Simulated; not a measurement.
# Rb4O8Sb4, PBE: a self-consistent calculation at fixed positions

Program: an electronic-structure code (development build), plane waves with its own PAW datasets. The cell is a crystal's, with a point defect. It was generated, and needn't be a real material.

## Input

Lengths are in Å, energies in eV and positions fractional. Keys for the starting density, mixing and convergence are left out.

```yaml
crystal:
  lattice:
    - [6.045217, -0.022569, 0.06623]
    - [-1.488455, 5.719927, -0.020674]
    - [-2.23807, -3.316775, 10.452855]
  atoms:
    - { symbol: Rb, position: [0.926288, 0.732495, 0.886666] }
    - { symbol: O, position: [0.12682, 0.89851, 0.179147] }
    - { symbol: Rb, position: [0.320388, 0.338279, 0.970825] }
    - { symbol: Sb, position: [0.131534, 0.58692, 0.228605] }
    - { symbol: Sb, position: [0.335814, 0.193057, 0.406353] }
    - { symbol: Sb, position: [0.175075, 0.414383, 0.656214] }
    - { symbol: O, position: [0.95424, 0.339218, 0.992867] }
    - { symbol: O, position: [0.003261, 0.214726, 0.439451] }
    - { symbol: Rb, position: [0.558903, 0.009976, 0.734258] }
    - { symbol: O, position: [0.497662, 0.549844, 0.190181] }
    - { symbol: Rb, position: [0.653143, 0.057024, 0.160721] }
    - { symbol: O, position: [0.072909, 0.093519, 0.728727] }
    - { symbol: O, position: [0.412214, 0.67835, 0.912386] }
    - { symbol: O, position: [0.524899, 0.436556, 0.625704] }
    - { symbol: Sb, position: [0.843777, 0.709238, 0.467078] }
    - { symbol: O, position: [0.357822, 0.83172, 0.450796] }
kpoints:
  mp_grid: { grid: [3, 4, 2], shift: [0.5, 0.0, 0.0] }
magnetization:
  spin_polarized: false
scf:
  occupations: { method: cold, width: 0.0655 }
  lower_state_search: "off"
hamiltonian:
  pseudopotentials: { kind: paw }
  xc: pbe
basis:
  ecutwfc: 420
```

## Result

- Free energy: -43537.6932 eV per cell, -2721.1058 eV per atom (its zero depends on the PAW datasets)
- Energy extrapolated to zero smearing: -43537.6910 eV per cell
- Valence electrons: 144
- k-points at the start of the run: 14
- Spin: not polarised

Electrons near each atom are the smooth valence density's integral over a sphere (radii in Å: Rb 1.40, O 0.95, Sb 1.40). The spheres may overlap, only waves up to 11 Å⁻¹ are summed, and the values aren't ionic charges.

| Atom | Electrons |
|---|---|
| Rb 1 | 7.46 |
| O 2 | 5.52 |
| Rb 3 | 7.72 |
| Sb 4 | 12.87 |
| Sb 5 | 12.82 |
| Sb 6 | 12.86 |
| O 7 | 5.43 |
| O 8 | 5.50 |
| Rb 9 | 7.46 |
| O 10 | 5.40 |
| Rb 11 | 7.46 |
| O 12 | 5.43 |
| O 13 | 5.43 |
| O 14 | 5.49 |
| Sb 15 | 12.59 |
| O 16 | 5.42 |

Long-wave Fourier components of the smooth valence density, as the integral over the cell of the density times exp(-iG·r), in electrons:

| h k l | d, Å | Re | Im |
|---|---|---|---|
| 0 0 1 | 10.474 | -13.7 | -6.24 |
| 1 0 0 | 5.634 | 7.75 | -27.0 |
| 1 0 -1 | 5.626 | 3.08 | 5.47 |
| 0 1 -1 | 5.572 | -12.2 | 5.07 |
| 0 1 0 | 5.445 | -13.8 | -1.81 |
| 0 0 2 | 5.237 | 0.90 | 0.70 |
| 1 -1 0 | 4.731 | 9.01 | 6.81 |
| 0 1 -2 | 4.521 | 2.99 | -12.5 |
| 1 0 1 | 4.488 | -4.26 | 2.07 |
| 1 0 -2 | 4.476 | 0.78 | 7.15 |
| 1 -1 1 | 4.378 | -22.5 | 20.9 |
| 0 1 1 | 4.324 | 5.18 | 3.49 |
| 1 -1 -1 | 4.249 | -1.00 | -0.05 |
| 1 1 -1 | 3.646 | 11.3 | 9.43 |

This state isn't known to be the ground state.
